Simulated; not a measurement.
# Tm2C2Sn, r2SCAN: a self-consistent calculation at fixed positions

Program: an electronic-structure code (development build), plane waves with its own PAW datasets. The cell is a known structure type with other elements put in, then strained and with its atoms displaced. It was generated, and needn't be a real material.

## Input

Lengths are in Å, energies in eV and positions fractional. Keys for the starting density, mixing and convergence are left out.

```yaml
crystal:
  lattice:
    - [-0.055605, -0.035561, 3.88492]
    - [4.098142, -2.809368, 1.909068]
    - [4.119557, 2.758986, -2.027061]
  atoms:
    - { symbol: Tm, position: [0.561923, 0.73488, 0.681466] }
    - { symbol: Tm, position: [0.484914, 0.324659, 0.299036] }
    - { symbol: C, position: [0.764227, 0.680217, 0.293846] }
    - { symbol: C, position: [0.169696, 0.378625, 0.677615] }
    - { symbol: Sn, position: [0.958322, 0.017405, 0.977906] }
kpoints:
  mp_grid: { grid: [6, 4, 4], shift: [0.0, 0.5, 0.5] }
magnetization:
  spin_polarized: false
scf:
  occupations: { method: cold, width: 0.1513 }
  lower_state_search: standard
hamiltonian:
  pseudopotentials: { kind: paw }
  xc: r2scan
basis:
  ecutwfc: 500
```

## Result

- Free energy: -32383.6055 eV per cell, -6476.7211 eV per atom (its zero depends on the PAW datasets)
- Energy extrapolated to zero smearing: -32383.6085 eV per cell
- Valence electrons: 68
- k-points at the start of the run: 48
- Spin: not polarised

Electrons near each atom are the smooth valence density's integral over a sphere (radii in Å: Tm 1.40, C 1.06, Sn 1.40). The spheres may overlap, only waves up to 11 Å⁻¹ are summed, and the values aren't ionic charges.

| Atom | Electrons |
|---|---|
| Tm 1 | 21.00 |
| Tm 2 | 20.93 |
| C 3 | 3.46 |
| C 4 | 3.47 |
| Sn 5 | 12.37 |

Long-wave Fourier components of the smooth valence density, as its integral over the cell times exp(-iG·r), in electrons:

| h k l | d, Å | Re | Im |
|---|---|---|---|
| 0 1 0 | 4.616 | -3.41 | 1.50 |
| 0 0 1 | 4.562 | -5.31 | 0.46 |
| 0 1 1 | 4.107 | -12.9 | 3.41 |
| 1 0 -1 | 3.550 | 23.1 | -3.63 |
| 1 1 0 | 3.472 | 5.21 | 0.81 |
| 1 1 -1 | 3.207 | -16.6 | 11.9 |
| 1 0 0 | 3.151 | -21.4 | 7.17 |
| 0 1 -1 | 2.766 | 34.0 | -8.56 |
| 1 0 -2 | 2.548 | 23.7 | -4.27 |
| 1 -1 -1 | 2.538 | 26.4 | 1.83 |
| 1 2 0 | 2.508 | 32.9 | -13.4 |
| 0 2 1 | 2.466 | 25.3 | -6.66 |
| 1 1 1 | 2.464 | 31.0 | -4.92 |
| 0 1 2 | 2.442 | 29.6 | -0.41 |

This state isn't known to be the ground state.
